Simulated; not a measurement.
# Pt2In2, r2SCAN: a self-consistent calculation at fixed positions

Program: an electronic-structure code (development build), plane waves with its own PAW datasets. The cell is a known structure type with other elements put in, at an estimated volume. It was generated, and needn't be a real material.

## Input

Lengths are in Å, energies in eV and positions fractional. Keys for the starting density, mixing and convergence are left out.

```yaml
crystal:
  lattice:
    - [4.336265, 0.0, 0.0]
    - [0.0, 4.336265, 0.0]
    - [0.0, 0.0, 4.415934]
  atoms:
    - { symbol: Pt, position: [0.0, 0.0, 0.0] }
    - { symbol: Pt, position: [0.5, 0.5, 0.0] }
    - { symbol: In, position: [0.0, 0.5, 0.5] }
    - { symbol: In, position: [0.5, 0.0, 0.5] }
kpoints:
  mp_grid: { grid: [4, 4, 4], shift: [0.5, 0.5, 0.5] }
magnetization:
  spin_polarized: false
scf:
  occupations: { method: fermi_dirac }
  lower_state_search: "off"
hamiltonian:
  pseudopotentials: { kind: paw }
  xc: r2scan
basis:
  ecutwfc: 500
```

## Result

- Free energy: -36297.9896 eV per cell, -9074.4974 eV per atom (its zero depends on the PAW datasets)
- Energy extrapolated to zero smearing: -36297.9531 eV per cell
- Valence electrons: 62
- k-points at the start of the run: 6
- Spin: not polarised

Electrons near each atom are the smooth valence density's integral over a sphere (radii in Å: Pt 1.40, In 1.40). The spheres may overlap, only waves up to 11 Å⁻¹ are summed, and the values aren't ionic charges.

| Atom | Electrons |
|---|---|
| Pt 1 | 16.77 |
| Pt 2 | 16.77 |
| In 3 | 11.35 |
| In 4 | 11.35 |

Long-wave Fourier components of the smooth valence density, as the integral over the cell of the density times exp(-iG·r), in electrons:

| h k l | d, Å | Re | Im |
|---|---|---|---|
| 0 0 1 | 4.416 | 8.79 | 0.00 |
| 1 1 0 | 3.066 | 6.86 | 0.00 |
| 1 -1 0 | 3.066 | 6.86 | 0.00 |
| 1 1 1 | 2.519 | 30.6 | 0.00 |
| 1 1 -1 | 2.519 | 30.6 | 0.00 |
| 1 -1 1 | 2.519 | 30.6 | 0.00 |
| 1 -1 -1 | 2.519 | 30.6 | 0.00 |
| 0 0 2 | 2.208 | 25.7 | 0.00 |
| 0 2 0 | 2.168 | 25.3 | 0.00 |
| 2 0 0 | 2.168 | 25.3 | 0.00 |
| 0 2 1 | 1.946 | 3.01 | 0.00 |
| 0 2 -1 | 1.946 | 3.01 | 0.00 |
| 2 0 1 | 1.946 | 3.01 | 0.00 |
| 2 0 -1 | 1.946 | 3.01 | 0.00 |

This state isn't known to be the ground state.
